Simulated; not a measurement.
# H6O4Li2, r2SCAN: a self-consistent calculation at fixed positions

Program: an electronic-structure code (development build), plane waves with its own PAW datasets. The cell is a slab in vacuum. It was generated, and needn't be a real material.

## Input

Lengths are in Å, energies in eV and positions fractional. Keys for the starting density, mixing and convergence are left out.

```yaml
crystal:
  lattice:
    - [5.603441, 0.0, 0.0]
    - [1.528828, 5.655099, 0.0]
    - [0.0, 0.0, 19.32400559]
  atoms:
    - { symbol: H, position: [0.068861, 0.885507, 0.53551458] }
    - { symbol: H, position: [0.82248, 0.068809, 0.49886754] }
    - { symbol: H, position: [0.046037, 0.264039, 0.46433574] }
    - { symbol: H, position: [0.27718, 0.094057, 0.49358207] }
    - { symbol: O, position: [0.853765, 0.89796, 0.53108125] }
    - { symbol: O, position: [0.224205, 0.258455, 0.46667615] }
    - { symbol: Li, position: [0.694828, 0.703019, 0.47280391] }
    - { symbol: Li, position: [0.410185, 0.458869, 0.5217813] }
    - { symbol: H, position: [0.251426, 0.78548, 0.4398674] }
    - { symbol: H, position: [0.860221, 0.370512, 0.56013261] }
    - { symbol: O, position: [0.325348, 0.780183, 0.48218133] }
    - { symbol: O, position: [0.776245, 0.377628, 0.51277349] }
kpoints:
  mp_grid: { grid: [4, 3, 1], shift: [0.5, 0.0, 0.0] }
magnetization:
  spin_polarized: false
scf:
  occupations: { method: fermi_dirac, width: 0.0126 }
  lower_state_search: "off"
hamiltonian:
  pseudopotentials: { kind: paw }
  xc: r2scan
efield:
  axis: 3
  dipole_correction: true
  amplitude: 0.15
basis:
  ecutwfc: 500
```

## Result

- Free energy: -2782.6819 eV per cell, -231.8902 eV per atom (its zero depends on the PAW datasets)
- Energy extrapolated to zero smearing: -2782.6819 eV per cell
- Valence electrons: 36
- k-points at the start of the run: 6
- Spin: not polarised

Electrons near each atom are the smooth valence density's integral over a sphere (radii in Å: H 0.66, O 0.95, Li 1.40). The spheres may overlap, only waves up to 11 Å⁻¹ are summed, and the values aren't ionic charges.

| Atom | Electrons |
|---|---|
| H 1 | 0.65 |
| H 2 | 0.70 |
| H 3 | 1.00 |
| H 4 | 0.84 |
| O 5 | 5.73 |
| O 6 | 5.93 |
| Li 7 | 3.13 |
| Li 8 | 3.08 |
| H 9 | 1.22 |
| H 10 | 0.92 |
| O 11 | 5.91 |
| O 12 | 5.80 |

Long-wave Fourier components of the smooth valence density, as its integral over the cell times exp(-iG·r), in electrons:

| h k l | d, Å | Re | Im |
|---|---|---|---|
| 0 0 1 | 19.324 | -35.1 | -0.42 |
| 0 0 2 | 9.662 | 32.7 | 0.80 |
| 0 0 3 | 6.441 | -28.9 | -1.10 |
| 0 1 0 | 5.655 | -0.26 | 0.20 |
| 0 1 1 | 5.428 | -0.04 | 0.00 |
| 0 1 -1 | 5.428 | 0.67 | -0.44 |
| 1 0 0 | 5.409 | 1.90 | -0.31 |
| 1 0 1 | 5.209 | -4.91 | 1.17 |
| 1 0 -1 | 5.209 | 1.35 | -0.66 |
| 0 1 2 | 4.881 | 0.18 | -0.13 |
| 0 1 -2 | 4.881 | -1.14 | 0.69 |
| 0 0 4 | 4.831 | 24.3 | 1.30 |
| 1 0 2 | 4.720 | 7.37 | -1.81 |
| 1 0 -2 | 4.720 | -4.49 | 1.64 |

This state isn't known to be the ground state.
